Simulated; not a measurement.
# CuCl2Ca2O2, r2SCAN: a self-consistent calculation at fixed positions

Program: an electronic-structure code (development build), plane waves with its own PAW datasets. The cell is strained, with displaced atoms. It was generated, and needn't be a real material.

## Input

Lengths are in Å, energies in eV and positions fractional. Keys for the starting density, mixing and convergence are left out.

```yaml
crystal:
  lattice:
    - [3.2e-05, 3.812434, 0.002201]
    - [3.827809, 3.2e-05, -0.002392]
    - [1.918568, 1.901957, -7.411431]
  atoms:
    - { symbol: Cu, position: [0.539855, 0.46086, 0.999485], spin: 1.0 }
    - { symbol: Cl, position: [0.324131, 0.314662, 0.363877], spin: 0.0 }
    - { symbol: Cl, position: [0.707736, 0.702938, 0.613687], spin: 0.0 }
    - { symbol: Ca, position: [0.09232, 0.107734, 0.792542], spin: 0.0 }
    - { symbol: Ca, position: [0.908267, 0.914725, 0.202769], spin: 0.0 }
    - { symbol: O, position: [0.515515, 0.001606, 0.992041], spin: 0.0 }
    - { symbol: O, position: [0.985425, 0.494555, 6.2e-05], spin: 0.0 }
kpoints:
  mp_grid: { grid: [5, 5, 3], shift: [0.5, 0.5, 0.5] }
magnetization:
  spin_polarized: true
scf:
  occupations: { method: cold, width: 0.0124 }
hamiltonian:
  pseudopotentials: { kind: paw }
  xc: r2scan
basis:
  ecutwfc: 500
```

## Result

- Free energy: -13589.0798 eV per cell, -1941.2971 eV per atom (its zero depends on the PAW datasets)
- Energy extrapolated to zero smearing: -13589.0798 eV per cell
- Valence electrons: 65
- k-points at the start of the run: 38
- Spin: collinear
- Total spin moment of the cell: about 0.3 μB

Electrons near each atom are the smooth valence density's integral over a sphere (radii in Å: Cu 1.40, Cl 1.28, Ca 1.40, O 0.95). The spheres may overlap, only waves up to 11 Å⁻¹ are summed, and the values aren't ionic charges. The spin moments are the program's own, from other spheres that don't overlap.

| Atom | Electrons | Spin moment, μB |
|---|---|---|
| Cu 1 | 19.85 | 0.19 |
| Cl 2 | 6.29 | 0.00 |
| Cl 3 | 6.27 | 0.00 |
| Ca 4 | 8.48 | 0.00 |
| Ca 5 | 8.49 | 0.00 |
| O 6 | 5.78 | 0.03 |
| O 7 | 5.83 | 0.03 |

Long-wave Fourier components of the smooth valence density, as the integral over the cell of the density times exp(-iG·r), in electrons:

| h k l | d, Å | Re | Im |
|---|---|---|---|
| 0 0 1 | 7.411 | 25.6 | -0.21 |
| 0 1 1 | 3.707 | -8.87 | -4.48 |
| 0 0 2 | 3.706 | 14.8 | 0.28 |
| 0 1 0 | 3.705 | -7.59 | -4.64 |
| 1 0 0 | 3.693 | -7.44 | 5.17 |
| 1 0 1 | 3.691 | -8.98 | 4.77 |
| 0 1 2 | 3.028 | -11.7 | -2.61 |
| 0 1 -1 | 3.024 | -11.1 | -4.46 |
| 1 0 -1 | 3.020 | -10.8 | 3.68 |
| 1 0 2 | 3.017 | -12.0 | 4.05 |
| 1 1 1 | 2.701 | 21.5 | -1.40 |
| 1 -1 0 | 2.701 | 19.9 | -6.03 |
| 1 -1 -1 | 2.539 | 3.01 | -5.50 |
| 1 1 2 | 2.538 | 3.59 | -0.47 |

This state isn't known to be the ground state.
